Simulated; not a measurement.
# Fe2Sn2Ru4, a composed functional: a self-consistent calculation at fixed positions

Program: an electronic-structure code (development build), plane waves with its own PAW datasets. The cell is strained, with displaced atoms. It was generated, and needn't be a real material.

## Input

Lengths are in Å, energies in eV and positions fractional. Keys for the starting density, mixing and convergence are left out.

```yaml
crystal:
  lattice:
    - [-3.109976, -0.001991, 3.109775]
    - [3.110191, -0.00279, 3.10999]
    - [-0.000799, 6.219442, -0.00478]
  atoms:
    - { symbol: Fe, position: [0.007334, 0.00482, 0.990425] }
    - { symbol: Fe, position: [0.508423, 0.509594, 0.503379] }
    - { symbol: Sn, position: [0.989968, 0.98576, 0.497838] }
    - { symbol: Sn, position: [0.500312, 0.507257, 0.008573] }
    - { symbol: Ru, position: [0.000203, 0.494663, 0.250323] }
    - { symbol: Ru, position: [0.498841, 0.99761, 0.760113] }
    - { symbol: Ru, position: [0.008856, 0.500506, 0.744785] }
    - { symbol: Ru, position: [0.500986, 0.992292, 0.245168] }
kpoints:
  mp_grid: { grid: [4, 4, 3], shift: [0.0, 0.0, 0.0] }
magnetization:
  spin_polarized: false
scf:
  occupations: { method: cold, width: 0.0663 }
  lower_state_search: "off"
hamiltonian:
  pseudopotentials: { kind: paw }
  xc: { exchange: r2scan, correlation: pbesol }
basis:
  ecutwfc: 500
```

## Result

- Free energy: -44665.6314 eV per cell, -5583.2039 eV per atom (its zero depends on the PAW datasets)
- Energy extrapolated to zero smearing: -44665.6304 eV per cell
- Valence electrons: 124
- k-points at the start of the run: 26
- Spin: not polarised

Electrons near each atom are the smooth valence density's integral over a sphere (radii in Å: Fe 1.40, Sn 1.40, Ru 1.40). The spheres may overlap, only waves up to 11 Å⁻¹ are summed, and the values aren't ionic charges.

| Atom | Electrons |
|---|---|
| Fe 1 | 15.68 |
| Fe 2 | 15.64 |
| Sn 3 | 12.60 |
| Sn 4 | 12.64 |
| Ru 5 | 15.22 |
| Ru 6 | 15.20 |
| Ru 7 | 15.19 |
| Ru 8 | 15.22 |

Long-wave Fourier components of the smooth valence density, as the integral over the cell of the density times exp(-iG·r), in electrons:

| h k l | d, Å | Re | Im |
|---|---|---|---|
| 0 0 1 | 6.219 | 0.80 | 0.34 |
| 0 1 0 | 4.398 | -0.02 | 2.26 |
| 1 0 0 | 4.398 | -0.03 | 0.05 |
| 0 1 -1 | 3.593 | 7.80 | -2.38 |
| 1 0 -1 | 3.592 | 4.08 | -2.65 |
| 1 0 1 | 3.589 | 5.67 | -0.93 |
| 0 1 1 | 3.589 | 7.81 | -0.66 |
| 1 -1 0 | 3.110 | 0.23 | 1.56 |
| 1 1 0 | 3.110 | 0.03 | -1.73 |
| 0 0 2 | 3.110 | 0.18 | 0.28 |
| 1 1 -1 | 2.783 | 0.49 | -1.57 |
| 1 -1 1 | 2.782 | -0.27 | 0.68 |
| 1 -1 -1 | 2.781 | -0.86 | -0.12 |
| 1 1 1 | 2.780 | -1.37 | -0.75 |

This state isn't known to be the ground state. Spin polarisation was switched off, and a magnetic state may lie much lower.
